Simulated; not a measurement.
# C2Br2O4Bi2, r2SCAN: a self-consistent calculation at fixed positions

Program: an electronic-structure code (development build), plane waves with its own PAW datasets. The cell is a known structure type with other elements put in, then strained and with its atoms displaced. It was generated, and needn't be a real material.

## Input

Lengths are in Å, energies in eV and positions fractional. Keys for the starting density, mixing and convergence are left out.

```yaml
crystal:
  lattice:
    - [3.210715, 3.112389, 0.015907]
    - [3.099107, -2.999456, -0.055163]
    - [0.97442, -0.097233, -9.894554]
  atoms:
    - { symbol: C, position: [0.638734, 0.34481, 0.499565] }
    - { symbol: C, position: [0.380323, 0.630265, 0.494541] }
    - { symbol: Br, position: [0.276077, 0.266291, 0.889339] }
    - { symbol: Br, position: [0.727581, 0.729747, 0.118251] }
    - { symbol: O, position: [0.781936, 0.324064, 0.612869] }
    - { symbol: O, position: [0.686446, 0.196006, 0.390908] }
    - { symbol: O, position: [0.223008, 0.665096, 0.394127] }
    - { symbol: O, position: [0.316002, 0.779295, 0.607776] }
    - { symbol: Bi, position: [0.783811, 0.76859, 0.774997] }
    - { symbol: Bi, position: [0.239553, 0.220479, 0.224466] }
kpoints:
  mp_grid: { grid: [4, 4, 2], shift: [0.5, 0.0, 0.0] }
magnetization:
  spin_polarized: false
scf:
  occupations: { method: gaussian, width: 0.0295 }
  lower_state_search: "off"
hamiltonian:
  pseudopotentials: { kind: paw }
  xc: r2scan
basis:
  ecutwfc: 500
```

## Result

- Free energy: -33181.9279 eV per cell, -3318.1928 eV per atom (its zero depends on the PAW datasets)
- Energy extrapolated to zero smearing: -33181.9272 eV per cell
- Valence electrons: 76
- k-points at the start of the run: 16
- Spin: not polarised

Electrons near each atom are the smooth valence density's integral over a sphere (radii in Å: C 1.06, Br 1.40, O 0.95, Bi 1.40). The spheres may overlap, only waves up to 11 Å⁻¹ are summed, and the values aren't ionic charges.

| Atom | Electrons |
|---|---|
| C 1 | 4.98 |
| C 2 | 5.12 |
| Br 3 | 6.00 |
| Br 4 | 6.01 |
| O 5 | 5.83 |
| O 6 | 5.84 |
| O 7 | 5.94 |
| O 8 | 5.78 |
| Bi 9 | 12.41 |
| Bi 10 | 12.44 |

Long-wave Fourier components of the smooth valence density, as its integral over the cell times exp(-iG·r), in electrons:

| h k l | d, Å | Re | Im |
|---|---|---|---|
| 0 0 1 | 9.886 | -11.5 | -0.20 |
| 0 0 2 | 4.943 | -9.60 | -0.04 |
| 1 0 0 | 4.462 | -4.69 | 0.00 |
| 0 1 0 | 4.294 | -3.74 | -0.12 |
| 1 0 1 | 4.157 | -9.68 | 1.33 |
| 0 1 1 | 4.072 | -9.51 | -0.99 |
| 1 0 -1 | 3.982 | 19.0 | -1.76 |
| 0 1 -1 | 3.818 | 18.5 | 0.77 |
| 1 0 2 | 3.411 | -4.06 | -0.33 |
| 0 1 2 | 3.393 | -3.86 | 0.03 |
| 0 0 3 | 3.295 | -7.31 | -0.23 |
| 1 0 -2 | 3.221 | -7.54 | -0.53 |
| 1 1 0 | 3.136 | -2.89 | 1.32 |
| 0 1 -2 | 3.109 | -7.00 | -0.38 |

This state isn't known to be the ground state.
